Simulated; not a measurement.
# I6O2, PBE: a self-consistent calculation at fixed positions

Program: an electronic-structure code (development build), plane waves with its own PAW datasets. The cell is a known structure type with other elements put in, then strained and with its atoms displaced. It was generated, and needn't be a real material.

## Input

Lengths are in Å, energies in eV and positions fractional. Keys for the starting density, mixing and convergence are left out.

```yaml
crystal:
  lattice:
    - [7.156492, -0.086516, -0.103722]
    - [3.653639, -6.15115, 0.035403]
    - [2.407906, 0.06754, -6.505677]
  atoms:
    - { symbol: I, position: [0.374141, 0.644976, 0.276115] }
    - { symbol: I, position: [0.867343, 0.646739, 0.817139] }
    - { symbol: I, position: [0.563188, 0.356845, 0.779791] }
    - { symbol: I, position: [0.06933, 0.391485, 0.218521] }
    - { symbol: O, position: [0.18902, 0.637761, 0.943964] }
    - { symbol: O, position: [0.753689, 0.362506, 0.019364] }
    - { symbol: I, position: [0.186913, 0.005372, 0.778552] }
    - { symbol: I, position: [0.774863, 0.957115, 0.230335] }
kpoints:
  mp_grid: { grid: [3, 3, 3], shift: [0.5, 0.0, 0.0] }
magnetization:
  spin_polarized: false
scf:
  occupations: { method: fermi_dirac, width: 0.0139 }
  lower_state_search: "off"
hamiltonian:
  pseudopotentials: { kind: paw }
  xc: pbe
basis:
  ecutwfc: 420
```

## Result

- Free energy: -46201.5894 eV per cell, -5775.1987 eV per atom (its zero depends on the PAW datasets)
- Energy extrapolated to zero smearing: -46201.5864 eV per cell
- Valence electrons: 114
- k-points at the start of the run: 14
- Spin: not polarised

Electrons near each atom are the smooth valence density's integral over a sphere (radii in Å: I 1.40, O 0.95). The spheres may overlap, only waves up to 11 Å⁻¹ are summed, and the values aren't ionic charges.

| Atom | Electrons |
|---|---|
| I 1 | 14.85 |
| I 2 | 14.85 |
| I 3 | 14.81 |
| I 4 | 14.87 |
| O 5 | 5.29 |
| O 6 | 5.25 |
| I 7 | 14.87 |
| I 8 | 14.89 |

Long-wave Fourier components of the smooth valence density, as its integral over the cell times exp(-iG·r), in electrons:

| h k l | d, Å | Re | Im |
|---|---|---|---|
| 0 0 1 | 6.468 | 24.7 | -0.09 |
| 0 1 0 | 6.104 | -16.6 | 6.02 |
| 1 1 0 | 5.939 | 8.66 | 4.99 |
| 1 0 0 | 5.775 | 9.33 | 1.21 |
| 1 1 1 | 5.251 | 10.6 | 7.32 |
| 1 0 1 | 5.241 | 7.34 | 2.82 |
| 0 1 -1 | 4.506 | -12.6 | -3.13 |
| 0 1 1 | 4.375 | -3.23 | 1.44 |
| 1 1 -1 | 3.828 | -11.0 | -3.42 |
| 1 0 -1 | 3.743 | 8.73 | 7.33 |
| 2 1 1 | 3.530 | 10.7 | 5.20 |
| 1 2 0 | 3.527 | -4.69 | -3.81 |
| 1 -1 0 | 3.424 | -0.12 | -1.96 |
| 1 2 1 | 3.337 | 52.9 | 1.42 |

This state isn't known to be the ground state.
